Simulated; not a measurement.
# In2Pd4Sm2, a composed functional +U: a self-consistent calculation at fixed positions

Program: an electronic-structure code (development build), plane waves with its own PAW datasets. The cell is a slab in vacuum. It was generated, and needn't be a real material.

## Input

Lengths are in Å, energies in eV and positions fractional. Keys for the starting density, mixing and convergence are left out.

```yaml
crystal:
  lattice:
    - [4.7745, 0.0, 0.0]
    - [2.383769, -4.150024, 0.0]
    - [0.0, 0.0, 18.445002]
  atoms:
    - { symbol: In, position: [0.497144, 0.511517, 0.031619], spin: 0.0 }
    - { symbol: In, position: [0.123779, 0.073477, 0.237204], spin: 0.0 }
    - { symbol: Pd, position: [0.451348, 0.520529, 0.176451], spin: 1.0 }
    - { symbol: Pd, position: [0.132817, 0.130434, 0.402026], spin: -1.0 }
    - { symbol: Pd, position: [0.13069, 0.106522, 0.08275], spin: -1.0 }
    - { symbol: Pd, position: [0.77712, 0.803842, 0.289712], spin: -1.0 }
    - { symbol: Sm, position: [0.814306, 0.794465, 0.148216], spin: 5.0 }
    - { symbol: Sm, position: [0.512155, 0.440658, 0.355983], spin: 5.0 }
kpoints:
  mp_grid: { grid: [4, 4, 1], shift: [0.0, 0.5, 0.0] }
magnetization:
  spin_polarized: true
scf:
  occupations: { method: fermi_dirac }
hamiltonian:
  pseudopotentials: { kind: paw }
  xc: { exchange: r2scan, correlation: pbe }
  hubbard:
    projectors: all-electron-ortho-atomic
    sites: [{ species: Sm, l: f, u_eff: 7.27 }]
basis:
  ecutwfc: 500
```

## Result

- Free energy: -55676.9905 eV per cell, -6959.6238 eV per atom (its zero depends on the PAW datasets)
- Energy extrapolated to zero smearing: -55676.9272 eV per cell
- Valence electrons: 130
- k-points at the start of the run: 8
- Spin: collinear
- Total spin moment of the cell: about 11.4 μB

Electrons near each atom are the smooth valence density's integral over a sphere (radii in Å: In 1.40, Pd 1.40, Sm 1.40). The spheres may overlap, only waves up to 11 Å⁻¹ are summed, and the values aren't ionic charges. The spin moments are the program's own, from other spheres that don't overlap.

| Atom | Electrons | Spin moment, μB |
|---|---|---|
| In 1 | 11.40 | 0.00 |
| In 2 | 11.63 | 0.00 |
| Pd 3 | 17.52 | -0.02 |
| Pd 4 | 17.23 | -0.01 |
| Pd 5 | 17.32 | -0.02 |
| Pd 6 | 17.39 | -0.01 |
| Sm 7 | 13.82 | 5.02 |
| Sm 8 | 13.94 | 5.86 |

Long-wave Fourier components of the smooth valence density, as the integral over the cell of the density times exp(-iG·r), in electrons:

| h k l | d, Å | Re | Im |
|---|---|---|---|
| 0 0 1 | 18.445 | 17.7 | -92.4 |
| 0 0 2 | 9.223 | -19.6 | -10.5 |
| 0 0 3 | 6.148 | 6.04 | -22.3 |
| 0 0 4 | 4.611 | -18.9 | -4.88 |
| 0 1 0 | 4.150 | 3.30 | -0.96 |
| 1 0 0 | 4.140 | -1.30 | -7.04 |
| 1 1 0 | 4.137 | 16.2 | -18.2 |
| 0 1 1 | 4.049 | -0.47 | 3.51 |
| 0 1 -1 | 4.049 | -11.3 | 11.3 |
| 1 0 1 | 4.040 | -4.56 | -1.10 |
| 1 0 -1 | 4.040 | -5.76 | -0.91 |
| 1 1 1 | 4.037 | 1.87 | -7.36 |
| 1 1 -1 | 4.037 | 16.1 | 6.38 |
| 0 1 2 | 3.784 | 8.45 | -14.9 |

This state isn't known to be the ground state. An open f shell has many self-consistent states, and a run often ends in a higher one.
